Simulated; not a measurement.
# Zr2Br2, a composed functional: a self-consistent calculation at fixed positions

Program: an electronic-structure code (development build), plane waves with its own PAW datasets. The cell matches entry 4343762 of the Crystallography Open Database, at 1.005 times its volume per atom.

## Input

Lengths are in Å, energies in eV and positions fractional. Keys for the starting density, mixing and convergence are left out.

```yaml
crystal:
  lattice:
    - [3.509045, 0.0, 0.0]
    - [-1.754522, 3.038928, 0.0]
    - [-1.754522, 1.012976, 9.372879]
  atoms:
    - { symbol: Zr, position: [0.2092, 0.7908, 0.6276] }
    - { symbol: Zr, position: [0.7908, 0.2092, 0.3724] }
    - { symbol: Br, position: [0.3917, 0.6083, 0.1751] }
    - { symbol: Br, position: [0.6083, 0.3917, 0.8249] }
kpoints:
  mp_grid: { grid: [6, 6, 2], shift: [0.0, 0.0, 0.5] }
magnetization:
  spin_polarized: false
scf:
  occupations: { method: gaussian, width: 0.2363 }
  lower_state_search: "off"
hamiltonian:
  pseudopotentials: { kind: paw }
  xc: { exchange: r2scan, correlation: pbesol }
basis:
  ecutwfc: 500
```

## Result

- Free energy: -14007.0599 eV per cell, -3501.7650 eV per atom (its zero depends on the PAW datasets)
- Energy extrapolated to zero smearing: -14007.0521 eV per cell
- Valence electrons: 38
- k-points at the start of the run: 21
- Spin: not polarised

Electrons near each atom are the smooth valence density's integral over a sphere (radii in Å: Zr 1.40, Br 1.40). The spheres may overlap, only waves up to 11 Å⁻¹ are summed, and the values aren't ionic charges.

| Atom | Electrons |
|---|---|
| Zr 1 | 9.91 |
| Zr 2 | 9.91 |
| Br 3 | 6.25 |
| Br 4 | 6.25 |

Long-wave Fourier components of the smooth valence density, as its integral over the cell times exp(-iG·r), in electrons:

| h k l | d, Å | Re | Im |
|---|---|---|---|
| 0 0 1 | 9.373 | -9.56 | 0.00 |
| 0 0 2 | 4.686 | -5.99 | 0.00 |
| 0 0 3 | 3.124 | 2.85 | 0.00 |
| 0 1 0 | 3.021 | -1.46 | 0.00 |
| 1 0 0 | 3.021 | -1.46 | 0.00 |
| 1 -1 -1 | 3.021 | -1.46 | 0.00 |
| 0 1 1 | 2.970 | -8.87 | 0.00 |
| 1 -1 0 | 2.970 | -8.87 | 0.00 |
| 1 0 -1 | 2.970 | -8.87 | 0.00 |
| 0 1 -1 | 2.789 | 0.91 | 0.00 |
| 1 0 1 | 2.789 | 0.91 | 0.00 |
| 1 -1 -2 | 2.789 | 0.91 | 0.00 |
| 0 1 2 | 2.674 | 14.0 | 0.00 |
| 1 -1 1 | 2.674 | 14.0 | 0.00 |

This state isn't known to be the ground state.
